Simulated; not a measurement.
# F6KIr, a composed functional: a self-consistent calculation at fixed positions

Program: an electronic-structure code (development build), plane waves with its own PAW datasets. The cell is a crystal's, with a point defect. It was generated, and needn't be a real material.

## Input

Lengths are in Å, energies in eV and positions fractional. Keys for the starting density, mixing and convergence are left out.

```yaml
crystal:
  lattice:
    - [5.900298, -0.068007, -0.049832]
    - [-3.009045, 5.270655, 0.085437]
    - [-0.040034, 0.056143, 4.679647]
  atoms:
    - { symbol: F, position: [0.150137, 0.830046, 0.226595] }
    - { symbol: F, position: [0.174191, 0.357714, 0.211997] }
    - { symbol: F, position: [0.658651, 0.826118, 0.209427] }
    - { symbol: F, position: [0.846077, 0.159052, 0.792797] }
    - { symbol: F, position: [0.308877, 0.131515, 0.743556] }
    - { symbol: F, position: [0.859581, 0.700509, 0.732172] }
    - { symbol: K, position: [0.346418, 0.676283, 0.693072] }
    - { symbol: Ir, position: [0.963979, 0.980334, 0.992688] }
kpoints:
  mp_grid: { grid: [4, 4, 4], shift: [0.5, 0.5, 0.5] }
magnetization:
  spin_polarized: false
scf:
  occupations: { method: fermi_dirac }
  lower_state_search: "off"
hamiltonian:
  pseudopotentials: { kind: paw }
  xc: { exchange: { pbe: 0.29, rpbe: 0.71 }, correlation: lda }
basis:
  ecutwfc: 420
```

## Result

- Free energy: -18509.0326 eV per cell, -2313.6291 eV per atom (its zero depends on the PAW datasets)
- Energy extrapolated to zero smearing: -18508.8596 eV per cell
- Valence electrons: 68
- k-points at the start of the run: 32
- Spin: not polarised

Electrons near each atom are the smooth valence density's integral over a sphere (radii in Å: F 0.96, K 1.40, Ir 1.40). The spheres may overlap, only waves up to 11 Å⁻¹ are summed, and the values aren't ionic charges.

| Atom | Electrons |
|---|---|
| F 1 | 6.63 |
| F 2 | 6.59 |
| F 3 | 6.72 |
| F 4 | 6.76 |
| F 5 | 6.61 |
| F 6 | 6.66 |
| K 7 | 7.80 |
| Ir 8 | 16.27 |

Long-wave Fourier components of the smooth valence density, as the integral over the cell of the density times exp(-iG·r), in electrons:

| h k l | d, Å | Re | Im |
|---|---|---|---|
| 0 1 0 | 5.234 | 18.2 | 10.2 |
| 1 -1 0 | 5.189 | 17.0 | 7.83 |
| 1 0 0 | 5.090 | 17.7 | -4.16 |
| 0 0 1 | 4.678 | 15.3 | 6.98 |
| 0 1 1 | 3.529 | 17.0 | 0.33 |
| 1 -1 -1 | 3.521 | 6.59 | 4.48 |
| 1 0 -1 | 3.450 | 16.9 | 5.12 |
| 0 1 -1 | 3.449 | 8.40 | -2.75 |
| 1 0 1 | 3.439 | 8.07 | 3.57 |
| 1 -1 1 | 3.430 | 16.5 | 2.19 |
| 1 -2 0 | 3.034 | 4.13 | -4.00 |
| 1 1 0 | 2.974 | 3.87 | 3.66 |
| 2 -1 0 | 2.949 | 3.31 | 1.60 |
| 0 2 0 | 2.617 | -7.72 | -0.63 |

This state isn't known to be the ground state.
